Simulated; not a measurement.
# Si2As2Ta2, r2SCAN: a self-consistent calculation at fixed positions

Program: an electronic-structure code (development build), plane waves with its own PAW datasets. The cell is strained, with displaced atoms. It was generated, and needn't be a real material.

## Input

Lengths are in Å, energies in eV and positions fractional. Keys for the starting density, mixing and convergence are left out.

```yaml
crystal:
  lattice:
    - [3.559516, 0.021012, -0.005585]
    - [0.021012, 3.61158, 0.021069]
    - [-0.012542, 0.047309, 7.99474]
  atoms:
    - { symbol: Si, position: [0.024996, 0.000471, 0.007046] }
    - { symbol: Si, position: [0.476555, 0.508925, 0.998526] }
    - { symbol: As, position: [0.474983, 0.992822, 0.60794] }
    - { symbol: As, position: [0.016837, 0.523069, 0.380446] }
    - { symbol: Ta, position: [0.480824, 0.016936, 0.243757] }
    - { symbol: Ta, position: [0.001068, 0.479921, 0.733517] }
kpoints:
  mp_grid: { grid: [5, 5, 3], shift: [0.0, 0.5, 0.0] }
magnetization:
  spin_polarized: false
scf:
  occupations: { method: fermi_dirac, width: 0.01 }
  lower_state_search: "off"
hamiltonian:
  pseudopotentials: { kind: paw }
  xc: r2scan
basis:
  ecutwfc: 500
```

## Result

- Free energy: -30898.6059 eV per cell, -5149.7676 eV per atom (its zero depends on the PAW datasets)
- Energy extrapolated to zero smearing: -30898.6058 eV per cell
- Valence electrons: 64
- k-points at the start of the run: 38
- Spin: not polarised

Electrons near each atom are the smooth valence density's integral over a sphere (radii in Å: Si 1.40, As 1.40, Ta 1.40). The spheres may overlap, only waves up to 11 Å⁻¹ are summed, and the values aren't ionic charges.

| Atom | Electrons |
|---|---|
| Si 1 | 3.72 |
| Si 2 | 3.68 |
| As 3 | 14.25 |
| As 4 | 14.23 |
| Ta 5 | 11.27 |
| Ta 6 | 11.12 |

Long-wave Fourier components of the smooth valence density, as its integral over the cell times exp(-iG·r), in electrons:

| h k l | d, Å | Re | Im |
|---|---|---|---|
| 0 0 1 | 7.994 | -15.2 | -0.95 |
| 0 0 2 | 3.997 | -9.80 | -2.36 |
| 0 1 0 | 3.611 | 0.16 | 0.35 |
| 1 0 0 | 3.559 | 0.11 | -4.47 |
| 0 1 1 | 3.306 | 1.36 | -1.99 |
| 0 1 -1 | 3.277 | -0.44 | -0.83 |
| 1 0 -1 | 3.256 | -0.03 | 1.22 |
| 1 0 1 | 3.248 | -1.15 | 2.05 |
| 0 1 2 | 2.695 | 0.08 | -16.3 |
| 0 0 3 | 2.665 | 12.3 | 1.23 |
| 0 1 -2 | 2.664 | 2.33 | 19.2 |
| 1 0 -2 | 2.663 | -0.72 | -17.3 |
| 1 0 2 | 2.654 | -1.78 | 17.5 |
| 1 1 0 | 2.550 | -26.8 | -0.34 |

This state isn't known to be the ground state.
